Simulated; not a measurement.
# Na2Ge2Zn2, r2SCAN: a self-consistent calculation at fixed positions

Program: an electronic-structure code (development build), plane waves with its own PAW datasets. The cell is a known structure type with other elements put in, at an estimated volume. It was generated, and needn't be a real material.

## Input

Lengths are in Å, energies in eV and positions fractional. Keys for the starting density, mixing and convergence are left out.

```yaml
crystal:
  lattice:
    - [-2.192534, 3.588775, 3.734052]
    - [4.385069, 0.0, 0.0]
    - [2.192534, 3.588775, -3.734052]
  atoms:
    - { symbol: Na, position: [0.5913, 0.5913, 0.4087] }
    - { symbol: Na, position: [0.2201, 0.7201, 0.7799] }
    - { symbol: Ge, position: [0.64643, 0.32323, 0.99997] }
    - { symbol: Ge, position: [3.0e-05, 0.32323, 0.35357] }
    - { symbol: Zn, position: [0.2028, 0.0, 0.2028] }
    - { symbol: Zn, position: [0.7972, 0.0, 0.7972] }
kpoints:
  mp_grid: { grid: [4, 5, 4], shift: [0.0, 0.0, 0.0] }
magnetization:
  spin_polarized: false
scf:
  occupations: { method: fermi_dirac }
  lower_state_search: "off"
hamiltonian:
  pseudopotentials: { kind: paw }
  xc: r2scan
basis:
  ecutwfc: 500
```

## Result

- Free energy: -18235.1728 eV per cell, -3039.1955 eV per atom (its zero depends on the PAW datasets)
- Energy extrapolated to zero smearing: -18235.1367 eV per cell
- Valence electrons: 70
- k-points at the start of the run: 27
- Spin: not polarised

Electrons near each atom are the smooth valence density's integral over a sphere (radii in Å: Na 1.40, Ge 1.40, Zn 1.40). The spheres may overlap, only waves up to 11 Å⁻¹ are summed, and the values aren't ionic charges.

| Atom | Electrons |
|---|---|
| Na 1 | 8.35 |
| Na 2 | 8.32 |
| Ge 3 | 13.00 |
| Ge 4 | 13.00 |
| Zn 5 | 11.28 |
| Zn 6 | 11.28 |

Long-wave Fourier components of the smooth valence density, as its integral over the cell times exp(-iG·r), in electrons:

| h k l | d, Å | Re | Im |
|---|---|---|---|
| 0 0 1 | 5.175 | 5.78 | -6.23 |
| 1 0 0 | 5.175 | 5.78 | 6.23 |
| 1 -1 -1 | 3.781 | 1.75 | -8.53 |
| 0 1 0 | 3.781 | 1.74 | -8.52 |
| 0 1 1 | 3.742 | -4.14 | 0.00 |
| 1 -1 0 | 3.742 | -4.14 | 0.00 |
| 1 0 -1 | 3.734 | 1.89 | 8.00 |
| 1 0 1 | 3.589 | -14.3 | 0.00 |
| 1 -1 -2 | 2.643 | 17.8 | -9.70 |
| 0 1 -1 | 2.643 | 17.8 | -9.71 |
| 1 1 0 | 2.643 | 17.8 | -9.71 |
| 2 -1 -1 | 2.643 | 17.8 | -9.70 |
| 0 1 2 | 2.603 | -14.5 | -19.1 |
| 1 1 1 | 2.603 | -14.5 | 19.1 |

This state isn't known to be the ground state.
